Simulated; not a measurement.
# Ho4Ge8Ni4, PBE: a self-consistent calculation at fixed positions

Program: an electronic-structure code (development build), plane waves with its own PAW datasets. The cell is a known structure type with other elements put in, at an estimated volume. It was generated, and needn't be a real material.

## Input

Lengths are in Å, energies in eV and positions fractional. Keys for the starting density, mixing and convergence are left out.

```yaml
crystal:
  lattice:
    - [0.0, 8.818023, 0.0]
    - [4.156493, 0.0, 0.0]
    - [2.078246, 4.409012, -7.831224]
  atoms:
    - { symbol: Ho, position: [0.70813, 0.20813, 0.58374] }
    - { symbol: Ho, position: [0.29187, 0.79187, 0.41626] }
    - { symbol: Ho, position: [0.28309, 0.0, 0.0] }
    - { symbol: Ho, position: [0.71691, 0.0, 0.0] }
    - { symbol: Ge, position: [0.91432, 0.41432, 0.17136] }
    - { symbol: Ge, position: [0.08568, 0.58568, 0.82864] }
    - { symbol: Ge, position: [0.57863, 0.57863, 0.84274] }
    - { symbol: Ge, position: [0.42137, 0.42137, 0.15726] }
    - { symbol: Ge, position: [0.34978, 0.19068, 0.61864] }
    - { symbol: Ge, position: [0.03158, 0.19068, 0.61864] }
    - { symbol: Ge, position: [0.65022, 0.80932, 0.38136] }
    - { symbol: Ge, position: [0.96842, 0.80932, 0.38136] }
    - { symbol: Ni, position: [0.5818, 0.3466, 0.3068] }
    - { symbol: Ni, position: [0.1114, 0.3466, 0.3068] }
    - { symbol: Ni, position: [0.4182, 0.6534, 0.6932] }
    - { symbol: Ni, position: [0.8886, 0.6534, 0.6932] }
kpoints:
  mp_grid: { grid: [3, 5, 3], shift: [0.0, 0.0, 0.5] }
magnetization:
  spin_polarized: false
scf:
  occupations: { method: fermi_dirac }
  lower_state_search: "off"
hamiltonian:
  pseudopotentials: { kind: paw }
  xc: pbe
basis:
  ecutwfc: 420
```

## Result

- Free energy: -102996.7396 eV per cell, -6437.2962 eV per atom (its zero depends on the PAW datasets)
- Energy extrapolated to zero smearing: -102995.3301 eV per cell
- Valence electrons: 268
- k-points at the start of the run: 16
- Spin: not polarised

Electrons near each atom are the smooth valence density's integral over a sphere (radii in Å: Ho 1.40, Ge 1.40, Ni 1.38). The spheres may overlap, only waves up to 11 Å⁻¹ are summed, and the values aren't ionic charges.

| Atom | Electrons |
|---|---|
| Ho 1 | 19.10 |
| Ho 2 | 19.10 |
| Ho 3 | 18.92 |
| Ho 4 | 18.92 |
| Ge 5 | 12.84 |
| Ge 6 | 12.84 |
| Ge 7 | 13.23 |
| Ge 8 | 13.23 |
| Ge 9 | 13.12 |
| Ge 10 | 13.12 |
| Ge 11 | 13.12 |
| Ge 12 | 13.12 |
| Ni 13 | 17.91 |
| Ni 14 | 17.91 |
| Ni 15 | 17.91 |
| Ni 16 | 17.91 |

Long-wave Fourier components of the smooth valence density, as its integral over the cell times exp(-iG·r), in electrons:

| h k l | d, Å | Re | Im |
|---|---|---|---|
| 0 0 1 | 7.831 | -30.5 | 0.00 |
| 1 0 0 | 7.684 | -12.1 | 0.00 |
| 1 0 1 | 7.684 | -12.1 | 0.00 |
| 1 0 2 | 4.492 | -2.96 | 0.00 |
| 1 0 -1 | 4.492 | -2.96 | 0.00 |
| 2 0 1 | 4.409 | -31.7 | 0.00 |
| 0 1 0 | 4.017 | -17.0 | 0.00 |
| 0 1 1 | 4.017 | -17.0 | 0.00 |
| 0 0 2 | 3.916 | -15.9 | 0.00 |
| 2 0 0 | 3.842 | 0.69 | 0.00 |
| 2 0 2 | 3.842 | 0.69 | 0.00 |
| 1 1 1 | 3.760 | -8.38 | 0.00 |
| 1 -1 0 | 3.760 | -8.38 | 0.00 |
| 1 1 0 | 3.389 | 2.60 | 0.00 |

This state isn't known to be the ground state.
